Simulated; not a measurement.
# Ga2Nd, PBEsol: a self-consistent calculation at fixed positions

Program: an electronic-structure code (development build), plane waves with its own PAW datasets. The cell is a known structure type with other elements put in, then strained and with its atoms displaced. It was generated, and needn't be a real material.

## Input

Lengths are in Å, energies in eV and positions fractional. Keys for the starting density, mixing and convergence are left out.

```yaml
crystal:
  lattice:
    - [0.049934, 2.97282, 3.093145]
    - [3.229965, -0.015559, 3.158637]
    - [3.28522, 3.093568, -0.070814]
  atoms:
    - { symbol: Ga, position: [0.256076, 0.234806, 0.253823] }
    - { symbol: Ga, position: [0.748476, 0.752532, 0.743768] }
    - { symbol: Nd, position: [0.013336, 0.995661, 0.003253] }
kpoints:
  mp_grid: { grid: [5, 5, 5], shift: [0.5, 0.5, 0.0] }
magnetization:
  spin_polarized: false
scf:
  occupations: { method: fermi_dirac, width: 0.1477 }
  lower_state_search: "off"
hamiltonian:
  pseudopotentials: { kind: paw }
  xc: pbesol
basis:
  ecutwfc: 420
```

## Result

- Free energy: -14720.7800 eV per cell, -4906.9267 eV per atom (its zero depends on the PAW datasets)
- Energy extrapolated to zero smearing: -14720.3644 eV per cell
- Valence electrons: 40
- k-points at the start of the run: 63
- Spin: not polarised

Electrons near each atom are the smooth valence density's integral over a sphere (radii in Å: Ga 1.40, Nd 1.40). The spheres may overlap, only waves up to 11 Å⁻¹ are summed, and the values aren't ionic charges.

| Atom | Electrons |
|---|---|
| Ga 1 | 12.24 |
| Ga 2 | 12.24 |
| Nd 3 | 11.93 |

Long-wave Fourier components of the smooth valence density, as its integral over the cell times exp(-iG·r), in electrons:

| h k l | d, Å | Re | Im |
|---|---|---|---|
| 0 0 1 | 3.725 | 7.63 | -0.18 |
| 0 1 0 | 3.639 | 9.18 | 0.26 |
| 1 1 1 | 3.611 | 7.97 | -0.63 |
| 1 0 0 | 3.534 | 7.30 | -0.66 |
| 0 1 1 | 3.231 | -11.7 | -0.85 |
| 1 1 0 | 3.159 | -11.7 | -0.88 |
| 1 0 1 | 3.038 | -11.6 | -0.58 |
| 1 0 -1 | 2.260 | 19.2 | -0.59 |
| 1 2 1 | 2.258 | 19.2 | 0.90 |
| 1 1 2 | 2.251 | 19.1 | 0.22 |
| 0 1 -1 | 2.239 | 19.0 | 0.68 |
| 1 -1 0 | 2.177 | 18.5 | -1.22 |
| 2 1 1 | 2.143 | 18.2 | -0.31 |
| 0 1 2 | 1.961 | 3.01 | -0.04 |

This state isn't known to be the ground state.
